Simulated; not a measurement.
# Gd2Mg4, PBE: a self-consistent calculation at fixed positions

Program: an electronic-structure code (development build), plane waves with its own PAW datasets. The cell is strained, with displaced atoms. It was generated, and needn't be a real material.

## Input

Lengths are in Å, energies in eV and positions fractional. Keys for the starting density, mixing and convergence are left out.

```yaml
crystal:
  lattice:
    - [0.063122, 4.247957, 4.344926]
    - [4.343543, 0.053697, 4.354351]
    - [4.290583, 4.204423, 0.106656]
  atoms:
    - { symbol: Gd, position: [0.954138, 0.030658, 0.030583] }
    - { symbol: Gd, position: [0.232947, 0.258749, 0.253825] }
    - { symbol: Mg, position: [0.657934, 0.59019, 0.631866] }
    - { symbol: Mg, position: [0.125963, 0.56098, 0.660509] }
    - { symbol: Mg, position: [0.600341, 0.638106, 0.107572] }
    - { symbol: Mg, position: [0.65284, 0.118128, 0.59617] }
kpoints:
  mp_grid: { grid: [4, 4, 4], shift: [0.5, 0.0, 0.0] }
magnetization:
  spin_polarized: true
scf:
  occupations: { method: cold, width: 0.0413 }
hamiltonian:
  pseudopotentials: { kind: paw }
  xc: pbe
basis:
  ecutwfc: 420
```

## Result

- Free energy: -26359.7043 eV per cell, -4393.2841 eV per atom (its zero depends on the PAW datasets)
- Energy extrapolated to zero smearing: -26359.7042 eV per cell
- Valence electrons: 76
- k-points at the start of the run: 32
- Spin: collinear
- Total spin moment of the cell: about -15.4 μB

Electrons near each atom are the smooth valence density's integral over a sphere (radii in Å: Gd 1.40, Mg 1.40). The spheres may overlap, only waves up to 11 Å⁻¹ are summed, and the values aren't ionic charges. The spin moments are the program's own, from other spheres that don't overlap.

| Atom | Electrons | Spin moment, μB |
|---|---|---|
| Gd 1 | 15.69 | -7.20 |
| Gd 2 | 15.66 | -7.22 |
| Mg 3 | 9.00 | -0.02 |
| Mg 4 | 8.99 | -0.01 |
| Mg 5 | 8.97 | -0.01 |
| Mg 6 | 8.99 | -0.01 |

Long-wave Fourier components of the smooth valence density, as its integral over the cell times exp(-iG·r), in electrons:

| h k l | d, Å | Re | Im |
|---|---|---|---|
| 1 1 1 | 5.004 | 4.52 | -1.72 |
| 0 1 0 | 4.920 | -1.25 | -8.41 |
| 1 0 0 | 4.908 | 4.66 | 3.08 |
| 0 0 1 | 4.841 | 2.84 | -3.80 |
| 1 1 0 | 4.294 | -1.44 | -0.13 |
| 0 1 1 | 4.284 | -0.08 | -3.93 |
| 1 0 1 | 4.199 | -2.26 | -0.07 |
| 1 2 1 | 3.075 | 19.6 | -0.68 |
| 2 1 1 | 3.037 | 20.4 | 5.36 |
| 1 1 2 | 3.002 | 20.3 | -3.15 |
| 1 -1 0 | 2.996 | 19.2 | 9.53 |
| 1 0 -1 | 2.993 | 19.0 | 0.63 |
| 0 1 -1 | 2.968 | 19.1 | 7.96 |
| 2 2 1 | 2.620 | 19.5 | -17.0 |

This state isn't known to be the ground state.
